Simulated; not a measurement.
# F6AsK, PBE: a self-consistent calculation at fixed positions

Program: an electronic-structure code (development build), plane waves with its own PAW datasets. The cell is strained, with displaced atoms. It was generated, and needn't be a real material.

## Input

Lengths are in Å, energies in eV and positions fractional. Keys for the starting density, mixing and convergence are left out.

```yaml
crystal:
  lattice:
    - [3.569906, 2.16047, 2.256231]
    - [-3.720149, 2.253105, 2.403717]
    - [0.005104, -4.159765, 2.106613]
  atoms:
    - { symbol: F, position: [0.276865, 0.229118, 0.925926] }
    - { symbol: F, position: [0.942294, 0.217376, 0.283256] }
    - { symbol: F, position: [0.321712, 0.970487, 0.319162] }
    - { symbol: F, position: [0.057276, 0.749593, 0.774641] }
    - { symbol: F, position: [0.746486, 0.728432, 0.036788] }
    - { symbol: F, position: [0.749948, 0.051334, 0.748528] }
    - { symbol: As, position: [0.035838, 0.979362, 0.001375] }
    - { symbol: K, position: [0.441519, 0.461163, 0.45771] }
kpoints:
  mp_grid: { grid: [4, 4, 4], shift: [0.5, 0.5, 0.5] }
magnetization:
  spin_polarized: false
scf:
  occupations: { method: fermi_dirac }
  lower_state_search: "off"
hamiltonian:
  pseudopotentials: { kind: paw }
  xc: pbe
basis:
  ecutwfc: 420
```

## Result

- Free energy: -11243.0560 eV per cell, -1405.3820 eV per atom (its zero depends on the PAW datasets)
- Energy extrapolated to zero smearing: -11243.0560 eV per cell
- Valence electrons: 66
- k-points at the start of the run: 32
- Spin: not polarised

Electrons near each atom are the smooth valence density's integral over a sphere (radii in Å: F 0.96, As 1.40, K 1.40). The spheres may overlap, only waves up to 11 Å⁻¹ are summed, and the values aren't ionic charges.

| Atom | Electrons |
|---|---|
| F 1 | 6.81 |
| F 2 | 6.77 |
| F 3 | 6.74 |
| F 4 | 7.20 |
| F 5 | 6.77 |
| F 6 | 6.80 |
| As 7 | 18.89 |
| K 8 | 7.91 |

Long-wave Fourier components of the smooth valence density, as its integral over the cell times exp(-iG·r), in electrons:

| h k l | d, Å | Re | Im |
|---|---|---|---|
| 0 1 0 | 4.812 | 19.0 | -0.88 |
| 1 0 0 | 4.590 | 13.1 | -4.18 |
| 0 0 1 | 4.469 | 14.1 | 0.12 |
| 0 1 -1 | 3.698 | 18.5 | 3.84 |
| 1 -1 0 | 3.642 | 19.1 | -4.17 |
| 1 0 -1 | 3.625 | 18.8 | -1.60 |
| 1 1 0 | 3.073 | 8.21 | 1.75 |
| 0 1 1 | 2.969 | 7.07 | 5.30 |
| 1 1 -1 | 2.957 | 14.7 | -0.17 |
| 1 0 1 | 2.899 | 10.6 | 4.38 |
| 1 -1 -1 | 2.838 | 13.2 | -5.81 |
| 1 -1 1 | 2.809 | 16.7 | -6.05 |
| 0 2 0 | 2.406 | 1.53 | -1.52 |
| 0 2 -1 | 2.341 | -8.61 | 0.39 |

This state isn't known to be the ground state.
